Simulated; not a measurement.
# S2Ge2Br2, r2SCAN0: a self-consistent calculation at fixed positions

Program: an electronic-structure code (development build), plane waves with its own PAW datasets. The cell is a known structure type with other elements put in, at an estimated volume. It was generated, and needn't be a real material.

## Input

Lengths are in Å, energies in eV and positions fractional. Keys for the starting density, mixing and convergence are left out.

```yaml
crystal:
  lattice:
    - [0.0, 4.06039, 0.0]
    - [4.06039, 0.0, 0.0]
    - [2.030195, 2.030195, -8.703364]
  atoms:
    - { symbol: S, position: [0.123, 0.123, 0.754] }
    - { symbol: S, position: [0.877, 0.877, 0.246] }
    - { symbol: Ge, position: [0.5, 0.0, 0.0] }
    - { symbol: Ge, position: [0.0, 0.5, 0.0] }
    - { symbol: Br, position: [0.3123, 0.3123, 0.3754] }
    - { symbol: Br, position: [0.6877, 0.6877, 0.6246] }
kpoints:
  mp_grid: { grid: [3, 3, 1], shift: [0, 0, 0] }
magnetization:
  spin_polarized: false
scf:
  occupations: { method: gaussian, width: 0.0143 }
hamiltonian:
  pseudopotentials: { kind: paw }
  xc: r2scan0
basis:
  ecutwfc: 500
```

## Result

The hybrid ran on the mesh above. Its free energy and density were then corrected to a 5×5×2 mesh, by adding the change that an r2SCAN run showed between the two meshes.

- Free energy: -15994.5853 eV per cell, -2665.7642 eV per atom (its zero depends on the PAW datasets)
- Valence electrons: 54
- k-points at the start of the run: 4
- Spin: not polarised

Electrons near each atom are the smooth valence density's integral over a sphere (radii in Å: S 1.32, Ge 1.40, Br 1.40). The spheres may overlap, only waves up to 11 Å⁻¹ are summed, and the values aren't ionic charges.

| Atom | Electrons |
|---|---|
| S 1 | 4.86 |
| S 2 | 4.86 |
| Ge 3 | 12.38 |
| Ge 4 | 12.38 |
| Br 5 | 5.88 |
| Br 6 | 5.88 |

Long-wave Fourier components of the smooth valence density, as its integral over the cell times exp(-iG·r), in electrons:

| h k l | d, Å | Re | Im |
|---|---|---|---|
| 0 0 1 | 8.703 | 17.6 | 0.00 |
| 0 0 2 | 4.352 | 14.7 | 0.00 |
| 0 1 0 | 3.954 | 2.01 | 0.00 |
| 0 1 1 | 3.954 | 2.01 | 0.00 |
| 1 0 0 | 3.954 | 2.01 | 0.00 |
| 1 0 1 | 3.954 | 2.01 | 0.00 |
| 0 1 2 | 3.327 | 2.28 | 0.00 |
| 0 1 -1 | 3.327 | 2.27 | 0.00 |
| 1 0 2 | 3.327 | 2.28 | 0.00 |
| 1 0 -1 | 3.327 | 2.27 | 0.00 |
| 0 0 3 | 2.901 | 22.0 | 0.00 |
| 1 1 1 | 2.871 | -8.79 | 0.00 |
| 1 -1 0 | 2.871 | -8.82 | 0.00 |
| 1 1 0 | 2.727 | -21.1 | 0.00 |

This state isn't known to be the ground state.
